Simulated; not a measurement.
# B4Fe2Zn, r2SCAN: a self-consistent calculation at fixed positions

Program: an electronic-structure code (development build), plane waves with its own PAW datasets. The cell is a known structure type with other elements put in, at an estimated volume. It was generated, and needn't be a real material.

## Input

Lengths are in Å, energies in eV and positions fractional. Keys for the starting density, mixing and convergence are left out.

```yaml
crystal:
  lattice:
    - [0.0, 0.0, 2.999228]
    - [3.143963, 0.0, 0.0]
    - [1.571981, 6.382405, -1.499614]
  atoms:
    - { symbol: B, position: [0.944, 0.556, 0.888] }
    - { symbol: B, position: [0.056, 0.444, 0.112] }
    - { symbol: B, position: [0.375, 0.625, 0.75] }
    - { symbol: B, position: [0.625, 0.375, 0.25] }
    - { symbol: Fe, position: [0.18, 0.82, 0.36] }
    - { symbol: Fe, position: [0.82, 0.18, 0.64] }
    - { symbol: Zn, position: [0.5, 0.0, 0.0] }
kpoints:
  mp_grid: { grid: [6, 6, 3], shift: [0.0, 0.5, 0.5] }
magnetization:
  spin_polarized: false
scf:
  occupations: { method: fermi_dirac }
  lower_state_search: "off"
hamiltonian:
  pseudopotentials: { kind: paw }
  xc: r2scan
basis:
  ecutwfc: 500
```

## Result

- Free energy: -12919.8343 eV per cell, -1845.6906 eV per atom (its zero depends on the PAW datasets)
- Energy extrapolated to zero smearing: -12919.7356 eV per cell
- Valence electrons: 56
- k-points at the start of the run: 54
- Spin: not polarised

Electrons near each atom are the smooth valence density's integral over a sphere (radii in Å: B 1.15, Fe 1.40, Zn 1.40). The spheres may overlap, only waves up to 11 Å⁻¹ are summed, and the values aren't ionic charges.

| Atom | Electrons |
|---|---|
| B 1 | 3.87 |
| B 2 | 3.87 |
| B 3 | 3.19 |
| B 4 | 3.19 |
| Fe 5 | 15.88 |
| Fe 6 | 15.88 |
| Zn 7 | 12.10 |

Long-wave Fourier components of the smooth valence density, as its integral over the cell times exp(-iG·r), in electrons:

| h k l | d, Å | Re | Im |
|---|---|---|---|
| 0 0 1 | 6.382 | -4.01 | 0.00 |
| 0 0 2 | 3.191 | 1.75 | 0.00 |
| 0 1 0 | 3.053 | 13.5 | 0.00 |
| 0 1 1 | 3.053 | 13.5 | 0.00 |
| 1 0 0 | 2.920 | 2.08 | 0.00 |
| 1 0 -1 | 2.920 | 2.08 | 0.00 |
| 0 1 -1 | 2.529 | -12.0 | 0.00 |
| 0 1 2 | 2.529 | -12.0 | 0.00 |
| 1 0 1 | 2.451 | -24.5 | 0.00 |
| 1 0 -2 | 2.451 | -24.5 | 0.00 |
| 1 1 0 | 2.170 | 11.0 | 0.00 |
| 1 -1 -1 | 2.170 | 11.0 | 0.00 |
| 0 0 3 | 2.127 | 21.6 | 0.00 |
| 1 1 1 | 2.055 | -18.5 | 0.00 |

This state isn't known to be the ground state.
